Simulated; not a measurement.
# Ge3I3Mn3, r2SCAN: a self-consistent calculation at fixed positions

Program: an electronic-structure code (development build), plane waves with its own PAW datasets. The cell is a known structure type with other elements put in, then strained and with its atoms displaced. It was generated, and needn't be a real material.

## Input

Lengths are in Å, energies in eV and positions fractional. Keys for the starting density, mixing and convergence are left out.

```yaml
crystal:
  lattice:
    - [3.972784, 6.883879, -0.030419]
    - [-3.926122, 6.856939, -0.013297]
    - [-0.009225, -0.013599, 4.24169]
  atoms:
    - { symbol: Ge, position: [0.320881, 0.348208, 0.992582] }
    - { symbol: Ge, position: [0.669031, 0.670575, 0.992024] }
    - { symbol: Ge, position: [0.996126, 0.996654, 0.511039] }
    - { symbol: I, position: [0.272804, 0.737849, 0.01022] }
    - { symbol: I, position: [0.740297, 0.991099, 0.002375] }
    - { symbol: I, position: [0.9825, 0.274929, 0.011914] }
    - { symbol: Mn, position: [0.591508, 0.409376, 0.486942] }
    - { symbol: Mn, position: [0.408405, 0.01277, 0.507935] }
    - { symbol: Mn, position: [0.986948, 0.602423, 0.504533] }
kpoints:
  mp_grid: { grid: [3, 3, 4], shift: [0.0, 0.0, 0.5] }
magnetization:
  spin_polarized: false
scf:
  occupations: { method: fermi_dirac, width: 0.0862 }
  lower_state_search: "off"
hamiltonian:
  pseudopotentials: { kind: paw }
  xc: r2scan
basis:
  ecutwfc: 500
```

## Result

- Free energy: -47186.3047 eV per cell, -5242.9227 eV per atom (its zero depends on the PAW datasets)
- Energy extrapolated to zero smearing: -47186.1201 eV per cell
- Valence electrons: 138
- k-points at the start of the run: 18
- Spin: not polarised

Electrons near each atom are the smooth valence density's integral over a sphere (radii in Å: Ge 1.40, I 1.40, Mn 1.40). The spheres may overlap, only waves up to 11 Å⁻¹ are summed, and the values aren't ionic charges.

| Atom | Electrons |
|---|---|
| Ge 1 | 12.56 |
| Ge 2 | 12.63 |
| Ge 3 | 12.65 |
| I 4 | 15.05 |
| I 5 | 15.05 |
| I 6 | 15.05 |
| Mn 7 | 13.78 |
| Mn 8 | 13.76 |
| Mn 9 | 13.81 |

Long-wave Fourier components of the smooth valence density, as its integral over the cell times exp(-iG·r), in electrons:

| h k l | d, Å | Re | Im |
|---|---|---|---|
| 1 1 0 | 6.870 | 2.27 | 0.57 |
| 1 0 0 | 6.868 | 3.57 | 2.83 |
| 0 1 0 | 6.828 | 1.88 | 1.77 |
| 0 0 1 | 4.242 | 12.8 | -0.12 |
| 2 1 0 | 3.974 | 4.38 | -3.14 |
| 1 2 0 | 3.951 | 2.07 | 3.39 |
| 1 -1 0 | 3.949 | 4.25 | 2.82 |
| 1 0 -1 | 3.620 | -3.66 | -0.27 |
| 1 1 -1 | 3.619 | -2.67 | 0.61 |
| 0 1 1 | 3.604 | -6.31 | 2.72 |
| 0 1 -1 | 3.602 | -4.63 | 0.08 |
| 1 1 1 | 3.599 | -4.00 | -3.81 |
| 1 0 1 | 3.598 | -3.06 | 0.04 |
| 2 2 0 | 3.435 | 11.5 | -2.44 |

This state isn't known to be the ground state.
